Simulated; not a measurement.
# Ge2Pd2Sr, HSE06 with spin-orbit coupling: a self-consistent calculation at fixed positions

Program: an electronic-structure code (development build), plane waves with its own PAW datasets. The cell is a known structure type with other elements put in, at an estimated volume. It was generated, and needn't be a real material.

## Input

Lengths are in Å, energies in eV and positions fractional. Keys for the starting density, mixing and convergence are left out.

```yaml
crystal:
  lattice:
    - [0.0, 4.340957, 0.0]
    - [4.340957, 0.0, 0.0]
    - [2.170479, 2.170479, -5.292066]
  atoms:
    - { symbol: Ge, position: [0.386, 0.386, 0.228] }
    - { symbol: Ge, position: [0.614, 0.614, 0.772] }
    - { symbol: Pd, position: [0.75, 0.25, 0.5] }
    - { symbol: Pd, position: [0.25, 0.75, 0.5] }
    - { symbol: Sr, position: [0.0, 0.0, 0.0] }
kpoints:
  mp_grid: { grid: [3, 3, 2], shift: [0, 0, 0] }
magnetization:
  noncollinear: true
  spin_orbit: true
scf:
  occupations: { method: fermi_dirac }
hamiltonian:
  pseudopotentials: { kind: paw_fr }
  xc: hse06
basis:
  ecutwfc: 420
```

## Result

The hybrid ran on the mesh above. Its free energy and density were then corrected to a 5×5×4 mesh, by adding the change that a PBE run showed between the two meshes.

- Free energy: -26088.4987 eV per cell, -5217.6997 eV per atom (its zero depends on the PAW datasets)
- Valence electrons: 74
- k-points at the start of the run: 8
- Spin: spinor wavefunctions, with every site's spin moment under 0.01 μB

Electrons near each atom are the smooth valence density's integral over a sphere (radii in Å: Ge 1.40, Pd 1.40, Sr 1.40). The spheres may overlap, only waves up to 11 Å⁻¹ are summed, and the values aren't ionic charges.

| Atom | Electrons |
|---|---|
| Ge 1 | 13.07 |
| Ge 2 | 13.07 |
| Pd 3 | 17.36 |
| Pd 4 | 17.36 |
| Sr 5 | 8.08 |

Long-wave Fourier components of the smooth valence density, as its integral over the cell times exp(-iG·r), in electrons:

| h k l | d, Å | Re | Im |
|---|---|---|---|
| 0 0 1 | 5.292 | -20.3 | 0.00 |
| 0 1 0 | 4.016 | -10.6 | 0.00 |
| 0 1 1 | 4.016 | -10.6 | 0.00 |
| 1 0 0 | 4.016 | -10.6 | 0.00 |
| 1 0 1 | 4.016 | -10.6 | 0.00 |
| 1 1 1 | 3.070 | 0.48 | 0.00 |
| 1 -1 0 | 3.070 | 0.48 | 0.00 |
| 0 1 2 | 2.738 | 14.0 | 0.00 |
| 0 1 -1 | 2.738 | 14.0 | 0.00 |
| 1 0 2 | 2.738 | 14.0 | 0.00 |
| 1 0 -1 | 2.738 | 14.0 | 0.00 |
| 1 1 0 | 2.655 | 27.4 | 0.00 |
| 1 1 2 | 2.655 | 27.4 | 0.00 |
| 1 -1 1 | 2.655 | 27.3 | 0.00 |

This state isn't known to be the ground state.
